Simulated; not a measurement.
# CaTe, r2SCAN: a self-consistent calculation at fixed positions

Program: an electronic-structure code (development build), plane waves with its own PAW datasets. The cell matches entry 9008608 of the Crystallography Open Database, at 0.988 times its volume per atom.

## Input

Lengths are in Å, energies in eV and positions fractional. Keys for the starting density, mixing and convergence are left out.

```yaml
crystal:
  lattice:
    - [0.0, 3.15977136, 3.15977136]
    - [3.15977136, 0.0, 3.15977136]
    - [3.15977136, 3.15977136, 0.0]
  atoms:
    - { symbol: Ca, position: [0.0, 0.0, 0.0] }
    - { symbol: Te, position: [0.5, 0.5, 0.5] }
kpoints:
  mp_grid: { grid: [5, 5, 5], shift: [0.0, 0.0, 0.0] }
magnetization:
  spin_polarized: false
scf:
  occupations: { method: fermi_dirac }
  lower_state_search: "off"
hamiltonian:
  pseudopotentials: { kind: paw }
  xc: r2scan
basis:
  ecutwfc: 500
```

## Result

- Free energy: -8820.3361 eV per cell, -4410.1680 eV per atom (its zero depends on the PAW datasets)
- Energy extrapolated to zero smearing: -8820.3361 eV per cell
- Valence electrons: 26
- k-points at the start of the run: 10
- Spin: not polarised

Electrons near each atom are the smooth valence density's integral over a sphere (radii in Å: Ca 1.40, Te 1.40). The spheres may overlap, only waves up to 11 Å⁻¹ are summed, and the values aren't ionic charges.

| Atom | Electrons |
|---|---|
| Ca 1 | 8.37 |
| Te 2 | 14.28 |

Long-wave Fourier components of the smooth valence density, as its integral over the cell times exp(-iG·r), in electrons:

| h k l | d, Å | Re | Im |
|---|---|---|---|
| 0 0 1 | 3.649 | -4.61 | 0.00 |
| 0 1 0 | 3.649 | -4.61 | 0.00 |
| 1 0 0 | 3.649 | -4.61 | 0.00 |
| 1 1 1 | 3.649 | -4.61 | 0.00 |
| 0 1 1 | 3.160 | 15.7 | 0.00 |
| 1 0 1 | 3.160 | 15.7 | 0.00 |
| 1 1 0 | 3.160 | 15.7 | 0.00 |
| 0 1 -1 | 2.234 | 11.0 | 0.00 |
| 1 0 -1 | 2.234 | 11.0 | 0.00 |
| 1 1 2 | 2.234 | 11.0 | 0.00 |
| 1 2 1 | 2.234 | 11.0 | 0.00 |
| 1 -1 0 | 2.234 | 11.0 | 0.00 |
| 2 1 1 | 2.234 | 11.0 | 0.00 |
| 0 1 2 | 1.905 | -2.17 | 0.00 |

This state isn't known to be the ground state.
